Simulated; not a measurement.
# SrCd2Sb2, r2SCAN: a self-consistent calculation at fixed positions

Program: an electronic-structure code (development build), plane waves with its own PAW datasets. The cell matches entry 7221362 of the Crystallography Open Database, at 1.006 times its volume per atom.

## Input

Lengths are in Å, energies in eV and positions fractional. Keys for the starting density, mixing and convergence are left out.

```yaml
crystal:
  lattice:
    - [2.359216, 4.086278, 0.0]
    - [-2.359216, 4.086278, 0.0]
    - [0.0, 0.0, 7.837666]
  atoms:
    - { symbol: Sr, position: [0.0, 0.0, 0.0] }
    - { symbol: Cd, position: [0.3333, 0.3334, 0.6308] }
    - { symbol: Cd, position: [0.6667, 0.6666, 0.3692] }
    - { symbol: Sb, position: [0.3333, 0.3334, 0.2508] }
    - { symbol: Sb, position: [0.6667, 0.6666, 0.7492] }
kpoints:
  mp_grid: { grid: [5, 5, 3], shift: [0.0, 0.0, 0.5] }
magnetization:
  spin_polarized: false
scf:
  occupations: { method: fermi_dirac }
  lower_state_search: "off"
hamiltonian:
  pseudopotentials: { kind: paw }
  xc: r2scan
basis:
  ecutwfc: 500
```

## Result

- Free energy: -33092.9603 eV per cell, -6618.5921 eV per atom (its zero depends on the PAW datasets)
- Energy extrapolated to zero smearing: -33092.9580 eV per cell
- Valence electrons: 80
- k-points at the start of the run: 24
- Spin: not polarised

Electrons near each atom are the smooth valence density's integral over a sphere (radii in Å: Sr 1.40, Cd 1.40, Sb 1.40). The spheres may overlap, only waves up to 11 Å⁻¹ are summed, and the values aren't ionic charges.

| Atom | Electrons |
|---|---|
| Sr 1 | 8.00 |
| Cd 2 | 18.70 |
| Cd 3 | 18.70 |
| Sb 4 | 13.25 |
| Sb 5 | 13.25 |

Long-wave Fourier components of the smooth valence density, as its integral over the cell times exp(-iG·r), in electrons:

| h k l | d, Å | Re | Im |
|---|---|---|---|
| 0 0 1 | 7.838 | -17.0 | 0.00 |
| 0 1 0 | 4.086 | -20.8 | 0.00 |
| 1 0 0 | 4.086 | -20.8 | 0.00 |
| 1 1 0 | 4.086 | -20.8 | 0.00 |
| 0 0 2 | 3.919 | -17.9 | 0.00 |
| 0 1 1 | 3.623 | 17.0 | 0.00 |
| 0 1 -1 | 3.623 | 14.6 | 0.00 |
| 1 0 1 | 3.623 | 17.0 | 0.00 |
| 1 0 -1 | 3.623 | 14.6 | 0.00 |
| 1 1 1 | 3.623 | 14.6 | 0.00 |
| 1 1 -1 | 3.623 | 17.0 | 0.00 |
| 0 1 2 | 2.828 | -8.48 | 0.00 |
| 0 1 -2 | 2.828 | 35.9 | 0.00 |
| 1 0 2 | 2.828 | -8.49 | 0.00 |

This state isn't known to be the ground state.
